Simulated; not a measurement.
# La2Se4V2O2, PBE: a self-consistent calculation at fixed positions

Program: an electronic-structure code (development build), plane waves with its own PAW datasets. The cell is strained, with displaced atoms. It was generated, and needn't be a real material.

## Input

Lengths are in Å, energies in eV and positions fractional. Keys for the starting density, mixing and convergence are left out.

```yaml
crystal:
  lattice:
    - [-0.0163, 3.847346, 0.010089]
    - [5.808771, -1.948238, -0.060241]
    - [0.107481, -0.022023, -8.204912]
  atoms:
    - { symbol: La, position: [0.221178, 0.448337, 0.800302] }
    - { symbol: La, position: [0.770971, 0.540826, 0.194731] }
    - { symbol: Se, position: [0.94513, 0.894224, 0.802463] }
    - { symbol: Se, position: [0.055207, 0.091237, 0.206646] }
    - { symbol: Se, position: [0.637131, 0.281848, 0.53288] }
    - { symbol: Se, position: [0.36607, 0.722979, 0.462486] }
    - { symbol: V, position: [0.498931, 0.015921, 0.998514] }
    - { symbol: V, position: [0.985089, 0.993264, 0.496011] }
    - { symbol: O, position: [0.672045, 0.332299, 0.933861] }
    - { symbol: O, position: [0.324777, 0.677857, 0.062714] }
kpoints:
  mp_grid: { grid: [5, 3, 3], shift: [0.5, 0.0, 0.5] }
magnetization:
  spin_polarized: false
scf:
  occupations: { method: fermi_dirac }
  lower_state_search: "off"
hamiltonian:
  pseudopotentials: { kind: paw }
  xc: pbe
basis:
  ecutwfc: 420
```

## Result

- Free energy: -41348.9554 eV per cell, -4134.8955 eV per atom (its zero depends on the PAW datasets)
- Energy extrapolated to zero smearing: -41348.7475 eV per cell
- Valence electrons: 124
- k-points at the start of the run: 23
- Spin: not polarised

Electrons near each atom are the smooth valence density's integral over a sphere (radii in Å: La 1.40, Se 1.40, V 1.40, O 0.95). The spheres may overlap, only waves up to 11 Å⁻¹ are summed, and the values aren't ionic charges.

| Atom | Electrons |
|---|---|
| La 1 | 8.32 |
| La 2 | 8.32 |
| Se 3 | 15.17 |
| Se 4 | 15.21 |
| Se 5 | 15.17 |
| Se 6 | 15.19 |
| V 7 | 12.46 |
| V 8 | 12.25 |
| O 9 | 5.77 |
| O 10 | 5.71 |

Long-wave Fourier components of the smooth valence density, as its integral over the cell times exp(-iG·r), in electrons:

| h k l | d, Å | Re | Im |
|---|---|---|---|
| 0 0 1 | 8.203 | -3.83 | -0.67 |
| 0 1 0 | 5.799 | 19.8 | 0.16 |
| 0 1 1 | 4.787 | 0.80 | -1.78 |
| 0 1 -1 | 4.686 | 3.89 | 0.53 |
| 0 0 2 | 4.102 | 19.5 | 2.40 |
| 1 -1 0 | 3.661 | 4.20 | -1.95 |
| 1 0 0 | 3.643 | 3.91 | 0.95 |
| 0 1 2 | 3.385 | -7.37 | 0.77 |
| 1 -1 -1 | 3.358 | -5.84 | -1.70 |
| 1 0 1 | 3.332 | -5.71 | -0.92 |
| 1 -1 1 | 3.328 | 2.57 | -2.45 |
| 1 0 -1 | 3.326 | 5.96 | -0.78 |
| 0 1 -2 | 3.314 | 12.0 | -1.68 |
| 0 2 0 | 2.900 | 4.48 | 1.05 |

This state isn't known to be the ground state.
